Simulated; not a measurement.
# In2Sb4S8Br2, a composed functional: a self-consistent calculation at fixed positions

Program: an electronic-structure code (development build), plane waves with its own PAW datasets. The cell is a known structure type with other elements put in, at an estimated volume, with no exact symmetry. It was generated, and needn't be a real material.

## Input

Lengths are in Å, energies in eV and positions fractional. Keys for the starting density, mixing and convergence are left out.

```yaml
crystal:
  lattice:
    - [-0.00884565, 3.77798314, -0.00951817]
    - [9.89728548, -1.91206799, 0.03176877]
    - [-4.35862308, 1.9241546, -9.87964462]
  atoms:
    - { symbol: In, position: [0.297061, 0.114814, 0.430308] }
    - { symbol: In, position: [0.696042, 0.909936, 0.570082] }
    - { symbol: Sb, position: [0.039783, 0.316872, 0.227109] }
    - { symbol: Sb, position: [0.941555, 0.682944, 0.781224] }
    - { symbol: Sb, position: [0.697461, 0.31118, 0.913516] }
    - { symbol: Sb, position: [0.340184, 0.671396, 0.074058] }
    - { symbol: S, position: [0.209352, 0.075047, 0.662169] }
    - { symbol: S, position: [0.75968, 0.91379, 0.348042] }
    - { symbol: S, position: [0.305497, 0.504639, 0.874634] }
    - { symbol: S, position: [0.669788, 0.483775, 0.124589] }
    - { symbol: S, position: [0.082109, 0.16284, 0.973274] }
    - { symbol: S, position: [0.907282, 0.816305, 0.014091] }
    - { symbol: S, position: [0.495213, 0.156539, 0.230116] }
    - { symbol: S, position: [0.516868, 0.875402, 0.786815] }
    - { symbol: Br, position: [0.884182, 0.303584, 0.506628] }
    - { symbol: Br, position: [0.098445, 0.67314, 0.473221] }
kpoints:
  mp_grid: { grid: [5, 2, 2], shift: [0.5, 0.0, 0.0] }
magnetization:
  spin_polarized: false
scf:
  occupations: { method: methfessel_paxton, width: 0.0116 }
  lower_state_search: "off"
hamiltonian:
  pseudopotentials: { kind: paw }
  xc: { exchange: { b88: 0.21, rpw86: 0.79 }, correlation: pbe }
basis:
  ecutwfc: 420
```

## Result

- Free energy: -50335.0133 eV per cell, -3145.9383 eV per atom (its zero depends on the PAW datasets)
- Energy extrapolated to zero smearing: -50335.0133 eV per cell
- Valence electrons: 148
- k-points at the start of the run: 12
- Spin: not polarised

Electrons near each atom are the smooth valence density's integral over a sphere (radii in Å: In 1.40, Sb 1.40, S 1.32, Br 1.40). The spheres may overlap, only waves up to 11 Å⁻¹ are summed, and the values aren't ionic charges.

| Atom | Electrons |
|---|---|
| In 1 | 11.63 |
| In 2 | 11.65 |
| Sb 3 | 13.06 |
| Sb 4 | 13.04 |
| Sb 5 | 13.18 |
| Sb 6 | 13.32 |
| S 7 | 5.45 |
| S 8 | 5.38 |
| S 9 | 5.65 |
| S 10 | 5.53 |
| S 11 | 5.32 |
| S 12 | 5.47 |
| S 13 | 5.53 |
| S 14 | 5.29 |
| Br 15 | 6.24 |
| Br 16 | 6.09 |

Long-wave Fourier components of the smooth valence density, as its integral over the cell times exp(-iG·r), in electrons:

| h k l | d, Å | Re | Im |
|---|---|---|---|
| 0 0 1 | 9.863 | 9.17 | 0.59 |
| 0 1 0 | 9.041 | 1.73 | -2.83 |
| 0 1 -1 | 8.636 | -10.4 | -0.19 |
| 0 1 1 | 5.624 | -46.5 | 4.29 |
| 0 1 -2 | 5.334 | -7.79 | 1.60 |
| 0 2 -1 | 4.938 | -14.9 | -2.90 |
| 0 0 2 | 4.931 | 9.94 | 5.16 |
| 0 2 0 | 4.521 | -24.0 | -2.85 |
| 0 2 -2 | 4.318 | -0.94 | 1.93 |
| 0 1 2 | 3.738 | 18.0 | 1.20 |
| 1 -1 1 | 3.696 | 8.91 | 0.20 |
| 1 0 0 | 3.686 | 8.46 | 2.69 |
| 0 2 1 | 3.594 | -14.2 | 1.42 |
| 0 1 -3 | 3.594 | -18.8 | 0.02 |

This state isn't known to be the ground state.
